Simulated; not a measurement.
# Cs2Pd4F10, r2SCAN: a self-consistent calculation at fixed positions

Program: an electronic-structure code (development build), plane waves with its own PAW datasets. The cell is strained, with displaced atoms. It was generated, and needn't be a real material.

## Input

Lengths are in Å, energies in eV and positions fractional. Keys for the starting density, mixing and convergence are left out.

```yaml
crystal:
  lattice:
    - [-3.104359, 3.749777, 5.139256]
    - [6.21464, 0.00217, 0.001987]
    - [3.106991, 3.818144, -5.187758]
  atoms:
    - { symbol: Cs, position: [0.632855, 0.321185, 0.874771] }
    - { symbol: Cs, position: [0.356234, 0.60054, 0.131184] }
    - { symbol: Pd, position: [0.980569, 0.957998, 0.003819] }
    - { symbol: Pd, position: [0.47906, 0.964713, 0.49884] }
    - { symbol: Pd, position: [0.998388, 0.007488, 0.495225] }
    - { symbol: Pd, position: [0.043784, 0.520246, 0.494062] }
    - { symbol: F, position: [0.334536, 0.05826, 0.19679] }
    - { symbol: F, position: [0.685468, 0.929924, 0.850051] }
    - { symbol: F, position: [0.087466, 0.358145, 0.854753] }
    - { symbol: F, position: [0.712811, 0.863764, 0.438223] }
    - { symbol: F, position: [0.943545, 0.120909, 0.189632] }
    - { symbol: F, position: [0.304232, 0.604457, 0.559512] }
    - { symbol: F, position: [0.962446, 0.641152, 0.211269] }
    - { symbol: F, position: [0.345445, 0.115864, 0.559827] }
    - { symbol: F, position: [0.99316, 0.855173, 0.789672] }
    - { symbol: F, position: [0.684899, 0.359741, 0.468941] }
kpoints:
  mp_grid: { grid: [3, 4, 3], shift: [0.5, 0.0, 0.5] }
magnetization:
  spin_polarized: false
scf:
  occupations: { method: fermi_dirac, width: 0.1172 }
  lower_state_search: "off"
hamiltonian:
  pseudopotentials: { kind: paw }
  xc: r2scan
basis:
  ecutwfc: 500
```

## Result

- Free energy: -47404.2225 eV per cell, -2962.7639 eV per atom (its zero depends on the PAW datasets)
- Energy extrapolated to zero smearing: -47404.0186 eV per cell
- Valence electrons: 160
- k-points at the start of the run: 19
- Spin: not polarised

Electrons near each atom are the smooth valence density's integral over a sphere (radii in Å: Cs 1.40, Pd 1.40, F 0.96). The spheres may overlap, only waves up to 11 Å⁻¹ are summed, and the values aren't ionic charges.

| Atom | Electrons |
|---|---|
| Cs 1 | 6.73 |
| Cs 2 | 6.72 |
| Pd 3 | 17.84 |
| Pd 4 | 17.71 |
| Pd 5 | 18.08 |
| Pd 6 | 18.88 |
| F 7 | 6.77 |
| F 8 | 6.79 |
| F 9 | 6.71 |
| F 10 | 6.84 |
| F 11 | 6.79 |
| F 12 | 7.13 |
| F 13 | 6.95 |
| F 14 | 6.81 |
| F 15 | 6.82 |
| F 16 | 6.70 |

Long-wave Fourier components of the smooth valence density, as its integral over the cell times exp(-iG·r), in electrons:

| h k l | d, Å | Re | Im |
|---|---|---|---|
| 0 0 1 | 6.142 | -31.8 | -2.47 |
| 1 0 0 | 6.067 | 31.4 | -2.63 |
| 0 1 0 | 5.327 | 34.6 | 7.09 |
| 1 -1 -1 | 5.324 | 32.3 | -1.56 |
| 1 0 -1 | 5.164 | 13.6 | 9.90 |
| 0 1 1 | 4.804 | 2.50 | -2.95 |
| 1 -1 0 | 4.801 | 0.29 | 3.40 |
| 1 0 1 | 3.784 | 9.07 | 4.40 |
| 0 1 -1 | 3.531 | -0.10 | -1.33 |
| 1 -1 -2 | 3.531 | 2.92 | 5.25 |
| 1 1 0 | 3.504 | -2.31 | 14.1 |
| 2 -1 -1 | 3.501 | -2.46 | -16.1 |
| 1 0 -2 | 3.149 | 25.7 | -4.63 |
| 2 0 -1 | 3.119 | -22.8 | 4.49 |

This state isn't known to be the ground state.
